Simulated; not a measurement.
# PdF6Zn, PBE with spin-orbit coupling: a self-consistent calculation at fixed positions

Program: an electronic-structure code (development build), plane waves with its own PAW datasets. The cell is a crystal's, with a point defect. It was generated, and needn't be a real material.

## Input

Lengths are in Å, energies in eV and positions fractional. Keys for the starting density, mixing and convergence are left out.

```yaml
crystal:
  lattice:
    - [2.340631, 4.33821, -0.034884]
    - [-2.440218, 4.395707, -0.153771]
    - [0.14317, -3.012061, 4.660113]
  atoms:
    - { symbol: Pd, position: [0.964291, 0.965422, 0.969784] }
    - { symbol: F, position: [0.233521, 0.659781, 0.748458] }
    - { symbol: F, position: [0.881843, 0.182524, 0.746133] }
    - { symbol: F, position: [0.675008, 0.881015, 0.74339] }
    - { symbol: F, position: [0.790051, 0.325583, 0.270736] }
    - { symbol: F, position: [0.159797, 0.748226, 0.278762] }
    - { symbol: F, position: [0.368175, 0.110705, 0.275889] }
    - { symbol: Zn, position: [0.509778, 0.495181, 0.520068] }
kpoints:
  mp_grid: { grid: [5, 5, 4], shift: [0.5, 0.5, 0.5] }
magnetization:
  noncollinear: true
  spin_orbit: true
scf:
  occupations: { method: methfessel_paxton, width: 0.0255 }
hamiltonian:
  pseudopotentials: { kind: paw_fr }
  xc: pbe
basis:
  ecutwfc: 420
```

## Result

- Free energy: -15134.2809 eV per cell, -1891.7851 eV per atom (its zero depends on the PAW datasets)
- Energy extrapolated to zero smearing: -15134.2809 eV per cell
- Valence electrons: 72
- k-points at the start of the run: 50
- Spin: spinor wavefunctions, with every site's spin moment under 0.01 μB

Electrons near each atom are the smooth valence density's integral over a sphere (radii in Å: Pd 1.40, F 0.96, Zn 1.40). The spheres may overlap, only waves up to 11 Å⁻¹ are summed, and the values aren't ionic charges.

| Atom | Electrons |
|---|---|
| Pd 1 | 20.18 |
| F 2 | 6.88 |
| F 3 | 6.76 |
| F 4 | 7.34 |
| F 5 | 6.78 |
| F 6 | 6.70 |
| F 7 | 6.70 |
| Zn 8 | 11.97 |

Long-wave Fourier components of the smooth valence density, as its integral over the cell times exp(-iG·r), in electrons:

| h k l | d, Å | Re | Im |
|---|---|---|---|
| 0 0 1 | 4.590 | 0.76 | 3.89 |
| 1 1 -1 | 4.211 | 8.43 | 1.29 |
| 1 0 0 | 3.998 | 6.72 | 3.18 |
| 0 1 0 | 3.972 | 9.25 | 3.03 |
| 0 1 -1 | 3.709 | 28.1 | 0.11 |
| 1 1 0 | 3.616 | 28.5 | 7.06 |
| 1 0 -1 | 3.522 | 28.2 | -0.06 |
| 1 1 -2 | 2.760 | 11.2 | -0.24 |
| 1 0 1 | 2.678 | 11.1 | 4.64 |
| 0 1 1 | 2.591 | 10.6 | 4.91 |
| 1 2 -1 | 2.509 | 8.15 | 2.34 |
| 2 1 -1 | 2.460 | 2.79 | 6.69 |
| 1 -1 0 | 2.388 | 3.38 | 2.28 |
| 0 1 -2 | 2.377 | -2.53 | -4.24 |

This state isn't known to be the ground state.
